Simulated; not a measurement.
# MnO6MoBa2, a composed functional: a self-consistent calculation at fixed positions

Program: an electronic-structure code (development build), plane waves with its own PAW datasets. The cell matches entry 1533568 of the Crystallography Open Database, at 0.976 times its volume per atom.

## Input

Lengths are in Å, energies in eV and positions fractional. Keys for the starting density, mixing and convergence are left out.

```yaml
crystal:
  lattice:
    - [0.0, 4.050664, 4.050664]
    - [4.050664, 0.0, 4.050664]
    - [4.050664, 4.050664, 0.0]
  atoms:
    - { symbol: Mn, position: [0.0, 0.0, 0.0] }
    - { symbol: O, position: [0.7357, 0.2643, 0.2643] }
    - { symbol: O, position: [0.2643, 0.7357, 0.2643] }
    - { symbol: O, position: [0.2643, 0.7357, 0.7357] }
    - { symbol: O, position: [0.7357, 0.2643, 0.7357] }
    - { symbol: O, position: [0.2643, 0.2643, 0.7357] }
    - { symbol: O, position: [0.7357, 0.7357, 0.2643] }
    - { symbol: Mo, position: [0.5, 0.5, 0.5] }
    - { symbol: Ba, position: [0.25, 0.25, 0.25] }
    - { symbol: Ba, position: [0.75, 0.75, 0.75] }
kpoints:
  mp_grid: { grid: [2, 2, 2], shift: [0, 0, 0] }
magnetization:
  spin_polarized: false
scf:
  occupations: { method: fermi_dirac }
hamiltonian:
  pseudopotentials: { kind: paw }
  xc:
    exchange: pbe
    correlation: pbe
    exx: { coeff: 0.47, omega: 0.331 }
total_charge: 1
basis:
  ecutwfc: 420
```

## Result

The hybrid ran on the mesh above. Its free energy and density were then corrected to a 4×4×4 mesh, by adding the change that a PBE run showed between the two meshes.

- Free energy: -24191.3102 eV per cell, -2419.1310 eV per atom (its zero depends on the PAW datasets)
- Valence electrons: 84
- k-points at the start of the run: 3
- Spin: not polarised

Electrons near each atom are the smooth valence density's integral over a sphere (radii in Å: Mn 1.40, O 0.95, Mo 1.40, Ba 1.40). The spheres may overlap, only waves up to 11 Å⁻¹ are summed, and the values aren't ionic charges.

| Atom | Electrons |
|---|---|
| Mn 1 | 14.15 |
| O 2 | 5.73 |
| O 3 | 5.73 |
| O 4 | 5.73 |
| O 5 | 5.73 |
| O 6 | 5.73 |
| O 7 | 5.73 |
| Mo 8 | 13.66 |
| Ba 9 | 7.33 |
| Ba 10 | 7.33 |

Long-wave Fourier components of the smooth valence density, as its integral over the cell times exp(-iG·r), in electrons:

| h k l | d, Å | Re | Im |
|---|---|---|---|
| 0 0 1 | 4.677 | -0.77 | 0.00 |
| 0 1 0 | 4.677 | -0.77 | 0.00 |
| 1 0 0 | 4.677 | -0.77 | 0.00 |
| 1 1 1 | 4.677 | -0.77 | 0.00 |
| 0 1 1 | 4.051 | 21.1 | 0.00 |
| 1 0 1 | 4.051 | 21.1 | 0.00 |
| 1 1 0 | 4.051 | 21.1 | 0.00 |
| 0 1 -1 | 2.864 | 14.7 | 0.00 |
| 1 0 -1 | 2.864 | 14.7 | 0.00 |
| 1 1 2 | 2.864 | 14.7 | 0.00 |
| 1 -1 0 | 2.864 | 14.7 | 0.00 |
| 1 2 1 | 2.864 | 14.7 | 0.00 |
| 2 1 1 | 2.864 | 14.7 | 0.00 |
| 0 1 2 | 2.443 | 3.80 | 0.00 |

This state isn't known to be the ground state.
